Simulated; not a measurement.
# Ti2IBr, a composed functional: a self-consistent calculation at fixed positions

Program: an electronic-structure code (development build), plane waves with its own PAW datasets. The cell is a known structure type with other elements put in, then strained and with its atoms displaced. It was generated, and needn't be a real material.

## Input

Lengths are in Å, energies in eV and positions fractional. Keys for the starting density, mixing and convergence are left out.

```yaml
crystal:
  lattice:
    - [3.978078, -0.006134, 0.001213]
    - [-1.994351, 3.441711, 1.0e-06]
    - [0.005788, -2.291128, 7.306109]
  atoms:
    - { symbol: Ti, position: [0.212743, 0.440461, 0.679267] }
    - { symbol: Ti, position: [0.776519, 0.55079, 0.318412] }
    - { symbol: I, position: [0.495052, 0.005357, 0.501328] }
    - { symbol: Br, position: [0.005211, 0.018909, 0.005836] }
kpoints:
  mp_grid: { grid: [3, 4, 2], shift: [0, 0, 0] }
magnetization:
  spin_polarized: false
scf:
  occupations: { method: fermi_dirac, width: 0.0305 }
hamiltonian:
  pseudopotentials: { kind: paw }
  xc:
    exchange: pbe
    correlation: pbe
    exx: { coeff: 0.202, omega: 0.233 }
basis:
  ecutwfc: 420
```

## Result

The hybrid ran on the mesh above. Its free energy and density were then corrected to a 5×6×3 mesh, by adding the change that a PBE run showed between the two meshes.

- Free energy: -15297.8385 eV per cell, -3824.4596 eV per atom (its zero depends on the PAW datasets)
- Valence electrons: 48
- k-points at the start of the run: 14
- Spin: not polarised

Electrons near each atom are the smooth valence density's integral over a sphere (radii in Å: Ti 1.40, I 1.40, Br 1.40). The spheres may overlap, only waves up to 11 Å⁻¹ are summed, and the values aren't ionic charges.

| Atom | Electrons |
|---|---|
| Ti 1 | 10.79 |
| Ti 2 | 10.76 |
| I 3 | 15.44 |
| Br 4 | 6.01 |

Long-wave Fourier components of the smooth valence density, as its integral over the cell times exp(-iG·r), in electrons:

| h k l | d, Å | Re | Im |
|---|---|---|---|
| 0 0 1 | 7.306 | -18.5 | -0.16 |
| 0 0 2 | 3.653 | 5.06 | -0.65 |
| 1 -1 0 | 3.406 | -5.18 | -0.42 |
| 1 0 0 | 3.398 | -4.33 | -0.35 |
| 0 1 -1 | 3.397 | -6.09 | 0.04 |
| 1 -1 1 | 3.289 | -0.71 | 0.59 |
| 0 1 0 | 3.281 | -0.42 | -1.18 |
| 1 0 -1 | 3.280 | -0.91 | 0.04 |
| 1 -1 -1 | 2.918 | 24.1 | 1.02 |
| 1 0 1 | 2.914 | 23.6 | 0.51 |
| 0 1 -2 | 2.912 | 24.6 | -0.14 |
| 1 -1 2 | 2.711 | 2.25 | -0.22 |
| 0 1 1 | 2.706 | 2.74 | 0.36 |
| 1 0 -2 | 2.705 | 1.66 | -0.19 |

This state isn't known to be the ground state.
